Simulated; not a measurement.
# O7Be4Te, r2SCAN: a self-consistent calculation at fixed positions

Program: an electronic-structure code (development build), plane waves with its own PAW datasets. The cell is strained, with displaced atoms. It was generated, and needn't be a real material. It carries a charge of +2 e.

## Input

Lengths are in Å, energies in eV and positions fractional. Keys for the starting density, mixing and convergence are left out.

```yaml
crystal:
  lattice:
    - [0.027656, 3.725719, 3.765581]
    - [3.765796, -0.004235, 3.797471]
    - [3.751156, 3.742969, 0.010406]
  atoms:
    - { symbol: O, position: [0.737504, 0.753625, 0.727146] }
    - { symbol: O, position: [0.752977, 0.272104, 0.256953] }
    - { symbol: O, position: [0.744462, 0.254877, 0.749015] }
    - { symbol: O, position: [0.230381, 0.764624, 0.763817] }
    - { symbol: O, position: [0.257132, 0.747972, 0.246757] }
    - { symbol: O, position: [0.735691, 0.732591, 0.259428] }
    - { symbol: O, position: [0.26341, 0.270626, 0.759343] }
    - { symbol: Be, position: [0.625992, 0.595329, 0.627868] }
    - { symbol: Be, position: [0.112765, 0.630031, 0.627661] }
    - { symbol: Be, position: [0.609351, 0.656123, 0.117398] }
    - { symbol: Be, position: [0.622662, 0.124687, 0.6248] }
    - { symbol: Te, position: [0.011631, 0.978058, 0.007493] }
kpoints:
  mp_grid: { grid: [4, 4, 4], shift: [0.5, 0.5, 0.0] }
magnetization:
  spin_polarized: false
scf:
  occupations: { method: cold, width: 0.111 }
  lower_state_search: "off"
hamiltonian:
  pseudopotentials: { kind: paw }
  xc: r2scan
total_charge: 2
basis:
  ecutwfc: 500
```

## Result

- Free energy: -11368.1482 eV per cell, -947.3457 eV per atom (its zero depends on the PAW datasets)
- Energy extrapolated to zero smearing: -11368.1469 eV per cell
- Valence electrons: 64
- k-points at the start of the run: 32
- Spin: not polarised

Electrons near each atom are the smooth valence density's integral over a sphere (radii in Å: O 0.95, Be 1.31, Te 1.40). The spheres may overlap, only waves up to 11 Å⁻¹ are summed, and the values aren't ionic charges.

| Atom | Electrons |
|---|---|
| O 1 | 5.92 |
| O 2 | 5.65 |
| O 3 | 5.79 |
| O 4 | 5.94 |
| O 5 | 5.91 |
| O 6 | 5.80 |
| O 7 | 5.72 |
| Be 8 | 4.96 |
| Be 9 | 4.42 |
| Be 10 | 5.03 |
| Be 11 | 4.86 |
| Te 12 | 15.34 |

Long-wave Fourier components of the smooth valence density, as the integral over the cell of the density times exp(-iG·r), in electrons:

| h k l | d, Å | Re | Im |
|---|---|---|---|
| 0 1 0 | 4.352 | 8.54 | 8.38 |
| 1 1 1 | 4.346 | 8.12 | -5.97 |
| 0 0 1 | 4.330 | 9.76 | 6.11 |
| 1 0 0 | 4.303 | 9.09 | 5.73 |
| 1 1 0 | 3.776 | 15.6 | -0.29 |
| 0 1 1 | 3.744 | 15.6 | 1.54 |
| 1 0 1 | 3.736 | 15.1 | -3.17 |
| 1 2 1 | 2.674 | 4.78 | 4.30 |
| 0 1 -1 | 2.664 | 3.94 | 0.38 |
| 1 1 2 | 2.650 | 3.83 | 1.64 |
| 2 1 1 | 2.648 | 4.25 | 0.58 |
| 1 0 -1 | 2.644 | 4.40 | -2.20 |
| 1 -1 0 | 2.640 | 4.04 | -2.63 |
| 1 2 0 | 2.283 | 8.89 | -1.74 |

This state isn't known to be the ground state.
